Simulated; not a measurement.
# Mn2S3Cs4, a composed functional: a self-consistent calculation at fixed positions

Program: an electronic-structure code (development build), plane waves with its own PAW datasets. The cell is a crystal's, with a point defect. It was generated, and needn't be a real material.

## Input

Lengths are in Å, energies in eV and positions fractional. Keys for the starting density, mixing and convergence are left out.

```yaml
crystal:
  lattice:
    - [-0.026315, 0.016662, 6.593366]
    - [7.561711, -0.069479, -0.031136]
    - [3.730929, 6.971359, -3.294351]
  atoms:
    - { symbol: Mn, position: [0.253919, 0.016504, 0.995275] }
    - { symbol: Mn, position: [0.791702, 0.974557, 0.005934] }
    - { symbol: S, position: [0.095158, 0.72087, 0.223902] }
    - { symbol: S, position: [0.563497, 0.08808, 0.161374] }
    - { symbol: S, position: [0.429082, 0.906835, 0.83058] }
    - { symbol: Cs, position: [0.13361, 0.225506, 0.285966] }
    - { symbol: Cs, position: [0.862012, 0.811518, 0.693452] }
    - { symbol: Cs, position: [0.368391, 0.498134, 0.70443] }
    - { symbol: Cs, position: [0.680759, 0.524681, 0.315519] }
kpoints:
  mp_grid: { grid: [3, 3, 3], shift: [0.0, 0.0, 0.0] }
magnetization:
  spin_polarized: false
scf:
  occupations: { method: gaussian, width: 0.051 }
  lower_state_search: "off"
hamiltonian:
  pseudopotentials: { kind: paw }
  xc:
    exchange: { pbe: { weight: 1.0, kappa: 1.088, mu: 0.2178 } }
    correlation: { pbe: { weight: 1.0, beta: 0.0658 } }
basis:
  ecutwfc: 420
```

## Result

- Free energy: -33211.1006 eV per cell, -3690.1223 eV per atom (its zero depends on the PAW datasets)
- Energy extrapolated to zero smearing: -33211.0863 eV per cell
- Valence electrons: 84
- k-points at the start of the run: 14
- Spin: not polarised

Electrons near each atom are the smooth valence density's integral over a sphere (radii in Å: Mn 1.40, S 1.32, Cs 1.40). The spheres may overlap, only waves up to 11 Å⁻¹ are summed, and the values aren't ionic charges.

| Atom | Electrons |
|---|---|
| Mn 1 | 14.20 |
| Mn 2 | 14.16 |
| S 3 | 5.27 |
| S 4 | 5.30 |
| S 5 | 5.24 |
| Cs 6 | 6.70 |
| Cs 7 | 6.69 |
| Cs 8 | 6.70 |
| Cs 9 | 6.70 |

Long-wave Fourier components of the smooth valence density, as its integral over the cell times exp(-iG·r), in electrons:

| h k l | d, Å | Re | Im |
|---|---|---|---|
| 0 0 1 | 7.013 | 25.3 | -5.17 |
| 0 1 0 | 6.706 | 25.3 | 6.57 |
| 0 1 1 | 6.606 | 24.0 | 2.39 |
| 1 0 0 | 5.978 | -0.32 | -2.31 |
| 1 0 -1 | 5.955 | -3.11 | 3.68 |
| 1 -1 -1 | 4.989 | 3.24 | -5.18 |
| 1 1 0 | 4.949 | -4.28 | 3.34 |
| 1 -1 0 | 4.096 | 9.76 | -3.06 |
| 1 1 -1 | 4.059 | 2.70 | -0.50 |
| 1 -1 -2 | 4.035 | -1.21 | 0.34 |
| 1 1 1 | 4.028 | -6.91 | 2.09 |
| 0 1 -1 | 4.009 | 36.8 | -0.99 |
| 0 1 2 | 3.945 | 28.0 | -4.56 |
| 1 0 1 | 3.823 | 1.62 | -6.28 |

This state isn't known to be the ground state.
